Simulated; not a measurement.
# Ca4Zn2As4, LDA: a self-consistent calculation at fixed positions

Program: an electronic-structure code (development build), plane waves with its own PAW datasets. The cell is a known structure type with other elements put in, then strained and with its atoms displaced. It was generated, and needn't be a real material.

## Input

Lengths are in Å, energies in eV and positions fractional. Keys for the starting density, mixing and convergence are left out.

```yaml
crystal:
  lattice:
    - [4.252328, 0.065155, -0.017489]
    - [2.001582, -7.971669, -0.169278]
    - [0.028938, -0.138916, -6.9298]
  atoms:
    - { symbol: Ca, position: [0.285692, 0.368924, 0.398357] }
    - { symbol: Ca, position: [0.73887, 0.595626, 0.914188] }
    - { symbol: Ca, position: [0.478605, 0.101789, 0.78935] }
    - { symbol: Ca, position: [0.53495, 0.95793, 0.272629] }
    - { symbol: Zn, position: [0.1254, 0.830566, 0.590452] }
    - { symbol: Zn, position: [0.949671, 0.182463, 0.141835] }
    - { symbol: As, position: [0.059336, 0.872411, 0.989633] }
    - { symbol: As, position: [0.813439, 0.149809, 0.474628] }
    - { symbol: As, position: [0.246146, 0.372273, 0.052509] }
    - { symbol: As, position: [0.655035, 0.647418, 0.480156] }
kpoints:
  mp_grid: { grid: [4, 3, 3], shift: [0.0, 0.0, 0.5] }
magnetization:
  spin_polarized: false
scf:
  occupations: { method: fermi_dirac, width: 0.0125 }
  lower_state_search: "off"
hamiltonian:
  pseudopotentials: { kind: paw }
  xc: lda
basis:
  ecutwfc: 420
```

## Result

- Free energy: -32684.8031 eV per cell, -3268.4803 eV per atom (its zero depends on the PAW datasets)
- Energy extrapolated to zero smearing: -32684.8031 eV per cell
- Valence electrons: 124
- k-points at the start of the run: 19
- Spin: not polarised

Electrons near each atom are the smooth valence density's integral over a sphere (radii in Å: Ca 1.40, Zn 1.40, As 1.40). The spheres may overlap, only waves up to 11 Å⁻¹ are summed, and the values aren't ionic charges.

| Atom | Electrons |
|---|---|
| Ca 1 | 8.75 |
| Ca 2 | 8.47 |
| Ca 3 | 8.51 |
| Ca 4 | 8.65 |
| Zn 5 | 11.13 |
| Zn 6 | 11.53 |
| As 7 | 14.06 |
| As 8 | 14.36 |
| As 9 | 14.39 |
| As 10 | 14.03 |

Long-wave Fourier components of the smooth valence density, as its integral over the cell times exp(-iG·r), in electrons:

| h k l | d, Å | Re | Im |
|---|---|---|---|
| 0 1 0 | 7.997 | 12.3 | -5.00 |
| 0 0 1 | 6.925 | -1.53 | -11.1 |
| 0 1 1 | 5.343 | -17.2 | -5.07 |
| 0 1 -1 | 5.134 | 13.8 | -7.30 |
| 1 0 0 | 4.140 | 9.66 | 1.51 |
| 1 1 0 | 4.077 | 5.13 | 2.88 |
| 0 2 0 | 3.998 | -9.36 | -0.57 |
| 1 0 -1 | 3.556 | 12.5 | -15.0 |
| 1 0 1 | 3.551 | 13.1 | -18.8 |
| 1 1 1 | 3.543 | -11.4 | 8.77 |
| 0 2 1 | 3.525 | 14.3 | 21.0 |
| 1 1 -1 | 3.484 | -6.17 | 1.86 |
| 0 0 2 | 3.463 | 36.0 | 0.01 |
| 0 2 -1 | 3.404 | 1.90 | 18.6 |

This state isn't known to be the ground state.
